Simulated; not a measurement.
# Bi2O4Br2Sr2, PBE with spin-orbit coupling: a self-consistent calculation at fixed positions

Program: an electronic-structure code (development build), plane waves with its own PAW datasets. The cell is strained, with displaced atoms. It was generated, and needn't be a real material.

## Input

Lengths are in Å, energies in eV and positions fractional. Keys for the starting density, mixing and convergence are left out.

```yaml
crystal:
  lattice:
    - [5.540492, 0.00026, 0.011056]
    - [2.769957, -6.165804, 0.016885]
    - [-0.010823, 0.01, -5.441363]
  atoms:
    - { symbol: Bi, position: [0.068172, 0.847417, 0.74979] }
    - { symbol: Bi, position: [0.931364, 0.147008, 0.239182] }
    - { symbol: O, position: [0.2365, 0.006799, 0.992616] }
    - { symbol: O, position: [0.756542, 0.986198, 0.470712] }
    - { symbol: O, position: [0.742937, 0.024212, 0.978955] }
    - { symbol: O, position: [0.239905, 0.993496, 0.484064] }
    - { symbol: Br, position: [0.740221, 0.506495, 0.78092] }
    - { symbol: Br, position: [0.253971, 0.491727, 0.254565] }
    - { symbol: Sr, position: [0.400166, 0.217569, 0.740659] }
    - { symbol: Sr, position: [0.58671, 0.805833, 0.254618] }
kpoints:
  mp_grid: { grid: [4, 3, 4], shift: [0.5, 0.0, 0.5] }
magnetization:
  noncollinear: true
  spin_orbit: true
scf:
  occupations: { method: fermi_dirac }
hamiltonian:
  pseudopotentials: { kind: paw_fr }
  xc: pbe
basis:
  ecutwfc: 420
```

## Result

- Free energy: -39809.9948 eV per cell, -3980.9995 eV per atom (its zero depends on the PAW datasets)
- Energy extrapolated to zero smearing: -39809.9948 eV per cell
- Valence electrons: 88
- k-points at the start of the run: 24
- Spin: spinor wavefunctions, with every site's spin moment under 0.01 μB

Electrons near each atom are the smooth valence density's integral over a sphere (radii in Å: Bi 1.40, O 0.95, Br 1.40, Sr 1.40). The spheres may overlap, only waves up to 11 Å⁻¹ are summed, and the values aren't ionic charges.

| Atom | Electrons |
|---|---|
| Bi 1 | 13.00 |
| Bi 2 | 13.17 |
| O 3 | 5.79 |
| O 4 | 5.77 |
| O 5 | 5.78 |
| O 6 | 5.78 |
| Br 7 | 6.14 |
| Br 8 | 6.14 |
| Sr 9 | 8.22 |
| Sr 10 | 8.35 |

Long-wave Fourier components of the smooth valence density, as the integral over the cell of the density times exp(-iG·r), in electrons:

| h k l | d, Å | Re | Im |
|---|---|---|---|
| 0 1 0 | 6.166 | 30.2 | -0.51 |
| 0 0 1 | 5.441 | 1.07 | -0.72 |
| 1 0 0 | 5.054 | 9.08 | -0.40 |
| 1 1 0 | 5.054 | 10.1 | 0.70 |
| 0 1 -1 | 4.087 | 4.15 | -0.36 |
| 0 1 1 | 4.072 | -5.06 | -3.62 |
| 1 1 -1 | 3.712 | 10.5 | -1.72 |
| 1 0 -1 | 3.707 | -5.92 | 1.22 |
| 1 0 1 | 3.699 | 7.13 | 1.40 |
| 1 1 1 | 3.693 | -7.62 | -1.02 |
| 1 -1 0 | 3.301 | 7.28 | 0.27 |
| 1 2 0 | 3.301 | 7.70 | -0.57 |
| 0 2 0 | 3.083 | 10.9 | 0.51 |
| 1 2 -1 | 2.829 | 28.7 | -0.51 |

This state isn't known to be the ground state.
